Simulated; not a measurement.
# Si2Mo2C, PBE: a self-consistent calculation at fixed positions

Program: an electronic-structure code (development build), plane waves with its own PAW datasets. The cell is a crystal's, with a point defect. It was generated, and needn't be a real material.

## Input

Lengths are in Å, energies in eV and positions fractional. Keys for the starting density, mixing and convergence are left out.

```yaml
crystal:
  lattice:
    - [4.43215, 0.046257, 0.175741]
    - [0.046257, 4.180368, -0.007408]
    - [0.225596, -0.009509, 5.60863]
  atoms:
    - { symbol: Si, position: [0.50016, 0.492812, 0.289587] }
    - { symbol: Si, position: [0.507049, 0.501636, 0.732801] }
    - { symbol: Mo, position: [0.999436, 0.509222, 0.000426] }
    - { symbol: Mo, position: [0.500947, 0.994562, 0.999658] }
    - { symbol: C, position: [0.994861, 0.992383, 0.004459] }
kpoints:
  mp_grid: { grid: [4, 4, 3], shift: [0.5, 0.0, 0.5] }
magnetization:
  spin_polarized: false
scf:
  occupations: { method: fermi_dirac }
  lower_state_search: "off"
hamiltonian:
  pseudopotentials: { kind: paw }
  xc: pbe
basis:
  ecutwfc: 420
```

## Result

- Free energy: -11431.9230 eV per cell, -2286.3846 eV per atom (its zero depends on the PAW datasets)
- Energy extrapolated to zero smearing: -11431.8493 eV per cell
- Valence electrons: 40
- k-points at the start of the run: 24
- Spin: not polarised

Electrons near each atom are the smooth valence density's integral over a sphere (radii in Å: Si 1.40, Mo 1.40, C 1.06). The spheres may overlap, only waves up to 11 Å⁻¹ are summed, and the values aren't ionic charges.

| Atom | Electrons |
|---|---|
| Si 1 | 3.22 |
| Si 2 | 3.35 |
| Mo 3 | 12.77 |
| Mo 4 | 12.69 |
| C 5 | 3.77 |

Long-wave Fourier components of the smooth valence density, as its integral over the cell times exp(-iG·r), in electrons:

| h k l | d, Å | Re | Im |
|---|---|---|---|
| 0 0 1 | 5.595 | 25.5 | -0.03 |
| 1 0 0 | 4.421 | -1.24 | 0.30 |
| 0 1 0 | 4.180 | -1.01 | 1.02 |
| 1 0 1 | 3.612 | 3.15 | 0.00 |
| 0 1 -1 | 3.356 | 3.02 | 1.03 |
| 1 0 -1 | 3.341 | 2.96 | 0.33 |
| 0 1 1 | 3.341 | 2.86 | 0.87 |
| 1 1 0 | 3.071 | -11.0 | 0.40 |
| 1 -1 0 | 3.005 | -10.8 | -0.30 |
| 0 0 2 | 2.798 | 14.9 | 0.10 |
| 1 1 1 | 2.753 | -12.0 | 0.35 |
| 1 -1 1 | 2.713 | -11.9 | -0.20 |
| 1 1 -1 | 2.635 | -11.5 | 0.37 |
| 1 -1 -1 | 2.586 | -11.1 | -0.15 |

This state isn't known to be the ground state.
